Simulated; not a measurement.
# Ti2Ca2Si2O10, PBE: a self-consistent calculation at fixed positions

Program: an electronic-structure code (development build), plane waves with its own PAW datasets. The cell is strained, with displaced atoms. It was generated, and needn't be a real material.

## Input

Lengths are in Å, energies in eV and positions fractional. Keys for the starting density, mixing and convergence are left out.

```yaml
crystal:
  lattice:
    - [-6.938067, -0.177134, -0.041469]
    - [-1.390867, -4.463916, 2.975335]
    - [-1.171504, 4.295495, 2.827011]
  atoms:
    - { symbol: Ti, position: [0.507309, 0.483887, 0.497092] }
    - { symbol: Ti, position: [0.999254, 0.518854, 0.506044] }
    - { symbol: Ca, position: [0.752761, 0.814608, 0.142252] }
    - { symbol: Ca, position: [0.253451, 0.191, 0.85367] }
    - { symbol: Si, position: [0.254152, 0.828023, 0.184272] }
    - { symbol: Si, position: [0.750509, 0.185174, 0.829954] }
    - { symbol: O, position: [0.255907, 0.440271, 0.555425] }
    - { symbol: O, position: [0.736942, 0.574499, 0.444701] }
    - { symbol: O, position: [0.07969, 0.118447, 0.258255] }
    - { symbol: O, position: [0.408568, 0.771198, 0.872966] }
    - { symbol: O, position: [0.910745, 0.875334, 0.750694] }
    - { symbol: O, position: [0.581287, 0.256801, 0.124111] }
    - { symbol: O, position: [0.612225, 0.180336, 0.611245] }
    - { symbol: O, position: [0.884354, 0.386279, 0.836117] }
    - { symbol: O, position: [0.393357, 0.791936, 0.372964] }
    - { symbol: O, position: [0.112235, 0.632803, 0.203618] }
kpoints:
  mp_grid: { grid: [3, 4, 4], shift: [0.0, 0.0, 0.0] }
magnetization:
  spin_polarized: false
scf:
  occupations: { method: fermi_dirac }
  lower_state_search: "off"
hamiltonian:
  pseudopotentials: { kind: paw }
  xc: pbe
basis:
  ecutwfc: 420
```

## Result

- Free energy: -15601.3623 eV per cell, -975.0851 eV per atom (its zero depends on the PAW datasets)
- Energy extrapolated to zero smearing: -15601.3623 eV per cell
- Valence electrons: 112
- k-points at the start of the run: 26
- Spin: not polarised

Electrons near each atom are the smooth valence density's integral over a sphere (radii in Å: Ti 1.40, Ca 1.40, Si 1.40, O 0.95). The spheres may overlap, only waves up to 11 Å⁻¹ are summed, and the values aren't ionic charges.

| Atom | Electrons |
|---|---|
| Ti 1 | 12.66 |
| Ti 2 | 12.27 |
| Ca 3 | 8.61 |
| Ca 4 | 8.54 |
| Si 5 | 7.61 |
| Si 6 | 7.26 |
| O 7 | 5.84 |
| O 8 | 5.82 |
| O 9 | 5.86 |
| O 10 | 5.86 |
| O 11 | 5.91 |
| O 12 | 5.93 |
| O 13 | 5.87 |
| O 14 | 5.86 |
| O 15 | 5.93 |
| O 16 | 5.86 |

Long-wave Fourier components of the smooth valence density, as the integral over the cell of the density times exp(-iG·r), in electrons:

| h k l | d, Å | Re | Im |
|---|---|---|---|
| 1 0 0 | 6.361 | -0.92 | 0.71 |
| 0 1 0 | 4.922 | -16.8 | 1.41 |
| 1 1 0 | 4.804 | -2.99 | 2.01 |
| 0 0 1 | 4.766 | -14.0 | -0.72 |
| 1 0 1 | 4.545 | 2.26 | 0.54 |
| 0 1 -1 | 4.373 | 11.7 | -1.52 |
| 1 1 -1 | 3.660 | -1.11 | -0.22 |
| 1 -1 1 | 3.551 | -0.79 | -0.24 |
| 1 -1 0 | 3.359 | -0.33 | -2.21 |
| 1 0 -1 | 3.351 | 3.43 | 0.13 |
| 2 1 0 | 3.247 | -24.6 | 0.42 |
| 2 0 0 | 3.180 | 3.55 | 0.01 |
| 1 1 1 | 3.162 | -3.44 | -4.67 |
| 2 0 1 | 3.127 | -28.5 | 1.79 |

This state isn't known to be the ground state.
